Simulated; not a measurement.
# Pd4Rb2P8, a composed functional: a self-consistent calculation at fixed positions

Program: an electronic-structure code (development build), plane waves with its own PAW datasets. The cell is a known structure type with other elements put in, then strained and with its atoms displaced. It was generated, and needn't be a real material.

## Input

Lengths are in Å, energies in eV and positions fractional. Keys for the starting density, mixing and convergence are left out.

```yaml
crystal:
  lattice:
    - [-3.189165, 4.335966, -0.02702]
    - [3.222654, -0.041951, 10.674966]
    - [3.211263, 4.352207, -0.013631]
  atoms:
    - { symbol: Pd, position: [0.301083, 0.579899, 0.959407] }
    - { symbol: Pd, position: [0.96405, 0.919663, 0.285628] }
    - { symbol: Pd, position: [0.699768, 0.414517, 0.050244] }
    - { symbol: Pd, position: [0.044239, 0.066295, 0.712666] }
    - { symbol: Rb, position: [0.132364, 0.243407, 0.123292] }
    - { symbol: Rb, position: [0.87816, 0.752102, 0.891887] }
    - { symbol: P, position: [0.107676, 0.588679, 0.405936] }
    - { symbol: P, position: [0.477709, 0.596229, 0.493009] }
    - { symbol: P, position: [0.504426, 0.90672, 0.464551] }
    - { symbol: P, position: [0.40608, 0.899419, 0.113538] }
    - { symbol: P, position: [0.886566, 0.401592, 0.609185] }
    - { symbol: P, position: [0.532653, 0.408085, 0.479975] }
    - { symbol: P, position: [0.491122, 0.093227, 0.532458] }
    - { symbol: P, position: [0.603933, 0.101176, 0.864646] }
kpoints:
  mp_grid: { grid: [4, 2, 4], shift: [0.0, 0.5, 0.5] }
magnetization:
  spin_polarized: false
scf:
  occupations: { method: fermi_dirac }
  lower_state_search: "off"
hamiltonian:
  pseudopotentials: { kind: paw }
  xc:
    exchange: { pbe: { weight: 1.0, kappa: 1.072, mu: 0.1642 } }
    correlation: pbesol
basis:
  ecutwfc: 420
```

## Result

- Free energy: -40244.8496 eV per cell, -2874.6321 eV per atom (its zero depends on the PAW datasets)
- Energy extrapolated to zero smearing: -40244.7160 eV per cell
- Valence electrons: 130
- k-points at the start of the run: 16
- Spin: not polarised

Electrons near each atom are the smooth valence density's integral over a sphere (radii in Å: Pd 1.40, Rb 1.40, P 1.39). The spheres may overlap, only waves up to 11 Å⁻¹ are summed, and the values aren't ionic charges.

| Atom | Electrons |
|---|---|
| Pd 1 | 17.26 |
| Pd 2 | 17.30 |
| Pd 3 | 17.39 |
| Pd 4 | 17.33 |
| Rb 5 | 7.50 |
| Rb 6 | 7.51 |
| P 7 | 4.82 |
| P 8 | 4.76 |
| P 9 | 4.83 |
| P 10 | 4.73 |
| P 11 | 4.79 |
| P 12 | 4.86 |
| P 13 | 4.98 |
| P 14 | 4.78 |

Long-wave Fourier components of the smooth valence density, as its integral over the cell times exp(-iG·r), in electrons:

| h k l | d, Å | Re | Im |
|---|---|---|---|
| 0 1 0 | 10.668 | 1.18 | 0.70 |
| 0 2 0 | 5.334 | 31.4 | 1.91 |
| 0 0 1 | 5.023 | 17.9 | -1.45 |
| 0 1 1 | 5.018 | -16.7 | 1.71 |
| 1 -1 0 | 5.008 | 18.9 | -2.31 |
| 1 0 0 | 4.987 | 15.1 | -0.66 |
| 1 0 1 | 4.344 | 0.19 | 0.39 |
| 1 -2 0 | 4.184 | 30.6 | -2.91 |
| 0 1 -1 | 4.184 | -27.6 | -1.50 |
| 0 2 1 | 4.175 | 26.9 | 2.11 |
| 1 1 0 | 4.149 | 31.4 | 0.53 |
| 1 -1 1 | 4.036 | -12.0 | -0.26 |
| 1 1 1 | 4.010 | 15.2 | 0.55 |
| 0 3 0 | 3.556 | 3.11 | 0.64 |

This state isn't known to be the ground state.
